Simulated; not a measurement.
# Al4Cu2Mg2, a composed functional: a self-consistent calculation at fixed positions

Program: an electronic-structure code (development build), plane waves with its own PAW datasets. The cell is strained, with displaced atoms. It was generated, and needn't be a real material.

## Input

Lengths are in Å, energies in eV and positions fractional. Keys for the starting density, mixing and convergence are left out.

```yaml
crystal:
  lattice:
    - [4.004546, 0.001109, -0.010866]
    - [2.000992, -4.606839, -0.006958]
    - [0.019296, -0.002345, -7.114153]
  atoms:
    - { symbol: Al, position: [0.291814, 0.327435, 0.943366] }
    - { symbol: Al, position: [0.721509, 0.676987, 0.428764] }
    - { symbol: Al, position: [0.670584, 0.691897, 0.072342] }
    - { symbol: Al, position: [0.295367, 0.300472, 0.548399] }
    - { symbol: Cu, position: [0.726045, 0.503381, 0.790855] }
    - { symbol: Cu, position: [0.247693, 0.568881, 0.259363] }
    - { symbol: Mg, position: [0.053314, 0.842992, 0.784285] }
    - { symbol: Mg, position: [0.880486, 0.141777, 0.250288] }
kpoints:
  mp_grid: { grid: [5, 4, 3], shift: [0.0, 0.5, 0.5] }
magnetization:
  spin_polarized: false
scf:
  occupations: { method: cold, width: 0.1961 }
  lower_state_search: "off"
hamiltonian:
  pseudopotentials: { kind: paw }
  xc: { exchange: rpw86, correlation: vwn5 }
basis:
  ecutwfc: 420
```

## Result

- Free energy: -19508.7652 eV per cell, -2438.5956 eV per atom (its zero depends on the PAW datasets)
- Energy extrapolated to zero smearing: -19508.7628 eV per cell
- Valence electrons: 70
- k-points at the start of the run: 30
- Spin: not polarised

Electrons near each atom are the smooth valence density's integral over a sphere (radii in Å: Al 1.40, Cu 1.40, Mg 1.40). The spheres may overlap, only waves up to 11 Å⁻¹ are summed, and the values aren't ionic charges.

| Atom | Electrons |
|---|---|
| Al 1 | 2.33 |
| Al 2 | 2.37 |
| Al 3 | 2.55 |
| Al 4 | 2.16 |
| Cu 5 | 18.98 |
| Cu 6 | 19.07 |
| Mg 7 | 9.06 |
| Mg 8 | 9.06 |

Long-wave Fourier components of the smooth valence density, as the integral over the cell of the density times exp(-iG·r), in electrons:

| h k l | d, Å | Re | Im |
|---|---|---|---|
| 0 0 1 | 7.114 | 5.43 | -1.29 |
| 0 1 0 | 4.607 | -24.8 | 7.93 |
| 0 1 1 | 3.868 | -6.91 | -0.34 |
| 0 1 -1 | 3.866 | 2.13 | 2.85 |
| 1 0 0 | 3.673 | 9.54 | 2.54 |
| 1 1 0 | 3.672 | 19.1 | 2.27 |
| 0 0 2 | 3.557 | -41.0 | 12.9 |
| 1 0 1 | 3.270 | -20.4 | 3.20 |
| 1 1 1 | 3.270 | 23.8 | -9.48 |
| 1 0 -1 | 3.258 | 21.8 | 5.02 |
| 1 1 -1 | 3.256 | -20.7 | 2.04 |
| 0 1 2 | 2.817 | 13.6 | -13.2 |
| 0 1 -2 | 2.815 | 20.1 | 0.81 |
| 1 1 2 | 2.562 | -15.3 | 0.40 |

This state isn't known to be the ground state.
